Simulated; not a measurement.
# Rh4Eu2, PBE: a self-consistent calculation at fixed positions

Program: an electronic-structure code (development build), plane waves with its own PAW datasets. The cell is strained, with displaced atoms. It was generated, and needn't be a real material.

## Input

Lengths are in Å, energies in eV and positions fractional. Keys for the starting density, mixing and convergence are left out.

```yaml
crystal:
  lattice:
    - [-0.038718, 3.846489, 3.813012]
    - [3.696853, -0.05102, 3.825314]
    - [3.635876, 3.797814, 0.009958]
  atoms:
    - { symbol: Rh, position: [0.633646, 0.608024, 0.626967] }
    - { symbol: Rh, position: [0.133569, 0.618267, 0.629333] }
    - { symbol: Rh, position: [0.620344, 0.626434, 0.118338] }
    - { symbol: Rh, position: [0.63117, 0.112336, 0.633244] }
    - { symbol: Eu, position: [0.009182, 0.010831, 0.990073] }
    - { symbol: Eu, position: [0.238926, 0.245438, 0.2548] }
kpoints:
  mp_grid: { grid: [4, 4, 4], shift: [0.5, 0.0, 0.5] }
magnetization:
  spin_polarized: true
scf:
  occupations: { method: fermi_dirac }
hamiltonian:
  pseudopotentials: { kind: paw }
  xc: pbe
basis:
  ecutwfc: 420
```

## Result

- Free energy: -43147.4728 eV per cell, -7191.2455 eV per atom (its zero depends on the PAW datasets)
- Energy extrapolated to zero smearing: -43147.2882 eV per cell
- Valence electrons: 102
- k-points at the start of the run: 32
- Spin: collinear
- Total spin moment of the cell: about 12.7 μB

Electrons near each atom are the smooth valence density's integral over a sphere (radii in Å: Rh 1.40, Eu 1.40). The spheres may overlap, only waves up to 11 Å⁻¹ are summed, and the values aren't ionic charges. The spin moments are the program's own, from other spheres that don't overlap.

| Atom | Electrons | Spin moment, μB |
|---|---|---|
| Rh 1 | 16.37 | -0.22 |
| Rh 2 | 16.36 | -0.20 |
| Rh 3 | 16.37 | -0.22 |
| Rh 4 | 16.36 | -0.20 |
| Eu 5 | 14.92 | 6.57 |
| Eu 6 | 14.92 | 6.55 |

Long-wave Fourier components of the smooth valence density, as its integral over the cell times exp(-iG·r), in electrons:

| h k l | d, Å | Re | Im |
|---|---|---|---|
| 0 1 0 | 4.414 | -6.79 | 5.09 |
| 1 0 0 | 4.394 | -5.60 | 5.95 |
| 1 1 1 | 4.334 | -7.66 | -7.08 |
| 0 0 1 | 4.319 | -5.66 | 8.58 |
| 1 0 1 | 3.847 | -1.87 | -0.40 |
| 1 1 0 | 3.814 | 0.51 | -2.58 |
| 0 1 1 | 3.685 | 0.61 | 0.00 |
| 0 1 -1 | 2.709 | 17.3 | 0.43 |
| 2 1 1 | 2.708 | 17.2 | 1.59 |
| 1 -1 0 | 2.697 | 17.3 | 1.35 |
| 1 2 1 | 2.658 | 17.0 | -1.82 |
| 1 0 -1 | 2.642 | 16.8 | -0.07 |
| 1 1 2 | 2.626 | 16.9 | -2.15 |
| 1 -1 1 | 2.328 | 18.8 | -18.7 |

This state isn't known to be the ground state.
